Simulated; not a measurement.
# Pd4Rb3Ge4, PBE: a self-consistent calculation at fixed positions

Program: an electronic-structure code (development build), plane waves with its own PAW datasets. The cell is a known structure type with other elements put in, then strained and with its atoms displaced. It was generated, and needn't be a real material.

## Input

Lengths are in Å, energies in eV and positions fractional. Keys for the starting density, mixing and convergence are left out.

```yaml
crystal:
  lattice:
    - [-0.000203, 0.007607, 4.467219]
    - [7.627807, -3.770306, 2.226959]
    - [7.689138, 3.893314, -2.227636]
  atoms:
    - { symbol: Pd, position: [0.692476, 0.000751, 0.393287] }
    - { symbol: Pd, position: [0.18824, 0.075808, 0.574299] }
    - { symbol: Pd, position: [0.332628, 0.4011, 0.95738] }
    - { symbol: Pd, position: [0.637263, 0.634414, 0.034013] }
    - { symbol: Rb, position: [0.492327, 0.370682, 0.387916] }
    - { symbol: Rb, position: [0.420132, 0.677772, 0.570245] }
    - { symbol: Rb, position: [0.005063, 0.952397, 0.022721] }
    - { symbol: Ge, position: [0.155284, 0.310539, 0.695081] }
    - { symbol: Ge, position: [0.821209, 0.674079, 0.322406] }
    - { symbol: Ge, position: [0.042579, 0.243534, 0.180323] }
    - { symbol: Ge, position: [0.059537, 0.761646, 0.820556] }
kpoints:
  mp_grid: { grid: [5, 3, 3], shift: [0.5, 0.5, 0.0] }
magnetization:
  spin_polarized: false
scf:
  occupations: { method: fermi_dirac, width: 0.0206 }
  lower_state_search: "off"
hamiltonian:
  pseudopotentials: { kind: paw }
  xc: pbe
basis:
  ecutwfc: 420
```

## Result

- Free energy: -54871.2844 eV per cell, -4988.2986 eV per atom (its zero depends on the PAW datasets)
- Energy extrapolated to zero smearing: -54871.2794 eV per cell
- Valence electrons: 155
- k-points at the start of the run: 23
- Spin: not polarised

Electrons near each atom are the smooth valence density's integral over a sphere (radii in Å: Pd 1.40, Rb 1.40, Ge 1.40). The spheres may overlap, only waves up to 11 Å⁻¹ are summed, and the values aren't ionic charges.

| Atom | Electrons |
|---|---|
| Pd 1 | 17.14 |
| Pd 2 | 17.11 |
| Pd 3 | 17.17 |
| Pd 4 | 17.24 |
| Rb 5 | 7.62 |
| Rb 6 | 7.56 |
| Rb 7 | 7.54 |
| Ge 8 | 12.66 |
| Ge 9 | 12.75 |
| Ge 10 | 12.72 |
| Ge 11 | 12.87 |

Long-wave Fourier components of the smooth valence density, as its integral over the cell times exp(-iG·r), in electrons:

| h k l | d, Å | Re | Im |
|---|---|---|---|
| 0 1 1 | 7.658 | -30.4 | 6.28 |
| 0 0 1 | 6.903 | 0.17 | -4.18 |
| 0 1 0 | 6.815 | -3.71 | -1.92 |
| 1 0 -1 | 4.289 | -37.3 | -9.56 |
| 1 1 0 | 4.288 | -15.6 | -1.78 |
| 0 1 2 | 4.282 | -19.0 | 1.99 |
| 0 2 1 | 4.219 | -24.7 | 7.12 |
| 1 0 0 | 3.866 | 11.3 | -10.4 |
| 1 1 -1 | 3.855 | 14.3 | -3.80 |
| 0 1 -1 | 3.835 | -28.2 | 9.74 |
| 0 2 2 | 3.829 | 16.9 | 3.33 |
| 1 1 1 | 3.462 | 4.44 | 10.7 |
| 1 0 -2 | 3.454 | -4.56 | 9.60 |
| 0 0 2 | 3.451 | 14.4 | 4.81 |

This state isn't known to be the ground state.
